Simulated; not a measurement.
# Se8Hg2Sn2Ag4, r2SCAN: a self-consistent calculation at fixed positions

Program: an electronic-structure code (development build), plane waves with its own PAW datasets. The cell is a slab in vacuum. It was generated, and needn't be a real material.

## Input

Lengths are in Å, energies in eV and positions fractional. Keys for the starting density, mixing and convergence are left out.

```yaml
crystal:
  lattice:
    - [6.968418, 0.0, 0.0]
    - [-0.177783, -8.327391, 0.0]
    - [0.0, 0.0, 15.784859]
  atoms:
    - { symbol: Se, position: [0.146455, 0.006905, 0.06581] }
    - { symbol: Se, position: [0.670004, 0.49145, 0.385276] }
    - { symbol: Hg, position: [0.541203, 0.00695, 0.057163] }
    - { symbol: Hg, position: [0.065642, 0.499104, 0.38097] }
    - { symbol: Se, position: [0.151035, 0.741169, 0.295044] }
    - { symbol: Se, position: [0.658235, 0.759824, 0.134219] }
    - { symbol: Se, position: [0.149375, 0.264078, 0.295851] }
    - { symbol: Se, position: [0.663156, 0.247795, 0.146387] }
    - { symbol: Sn, position: [0.049156, 0.002197, 0.363331] }
    - { symbol: Sn, position: [0.538552, 0.482825, 0.070956] }
    - { symbol: Ag, position: [0.494533, 0.752095, 0.293417] }
    - { symbol: Ag, position: [0.998248, 0.752515, 0.154925] }
    - { symbol: Ag, position: [0.50629, 0.248931, 0.286004] }
    - { symbol: Ag, position: [0.012288, 0.258251, 0.153985] }
    - { symbol: Se, position: [0.675636, 0.000632, 0.361717] }
    - { symbol: Se, position: [0.160235, 0.506852, 0.075697] }
kpoints:
  mp_grid: { grid: [3, 2, 1], shift: [0.0, 0.5, 0.0] }
magnetization:
  spin_polarized: false
scf:
  occupations: { method: fermi_dirac }
  lower_state_search: "off"
hamiltonian:
  pseudopotentials: { kind: paw }
  xc: r2scan
basis:
  ecutwfc: 500
```

## Result

- Free energy: -113971.4426 eV per cell, -7123.2152 eV per atom (its zero depends on the PAW datasets)
- Energy extrapolated to zero smearing: -113971.2673 eV per cell
- Valence electrons: 272
- k-points at the start of the run: 3
- Spin: not polarised

Electrons near each atom are the smooth valence density's integral over a sphere (radii in Å: Se 1.40, Hg 1.40, Sn 1.40, Ag 1.40). The spheres may overlap, only waves up to 11 Å⁻¹ are summed, and the values aren't ionic charges.

| Atom | Electrons |
|---|---|
| Se 1 | 14.87 |
| Se 2 | 14.82 |
| Hg 3 | 18.56 |
| Hg 4 | 18.63 |
| Se 5 | 15.29 |
| Se 6 | 15.15 |
| Se 7 | 15.29 |
| Se 8 | 15.27 |
| Sn 9 | 12.22 |
| Sn 10 | 12.18 |
| Ag 11 | 18.05 |
| Ag 12 | 18.16 |
| Ag 13 | 18.10 |
| Ag 14 | 18.19 |
| Se 15 | 14.95 |
| Se 16 | 14.93 |

Long-wave Fourier components of the smooth valence density, as its integral over the cell times exp(-iG·r), in electrons:

| h k l | d, Å | Re | Im |
|---|---|---|---|
| 0 0 1 | 15.785 | 36.8 | -194 |
| 0 1 0 | 8.327 | -1.24 | -3.29 |
| 0 0 2 | 7.892 | -35.1 | -13.9 |
| 0 1 1 | 7.365 | 11.7 | 1.52 |
| 0 1 -1 | 7.365 | 16.5 | -3.66 |
| 1 0 0 | 6.967 | 3.51 | -1.42 |
| 1 0 1 | 6.374 | -8.97 | -9.41 |
| 1 0 -1 | 6.374 | -6.87 | 1.64 |
| 0 1 2 | 5.728 | 0.17 | -7.50 |
| 0 1 -2 | 5.728 | 2.73 | 9.69 |
| 1 -1 0 | 5.401 | -12.5 | 6.74 |
| 1 1 0 | 5.288 | -10.0 | 9.87 |
| 0 0 3 | 5.262 | 43.9 | -69.1 |
| 1 0 2 | 5.223 | 3.60 | 1.96 |

This state isn't known to be the ground state.
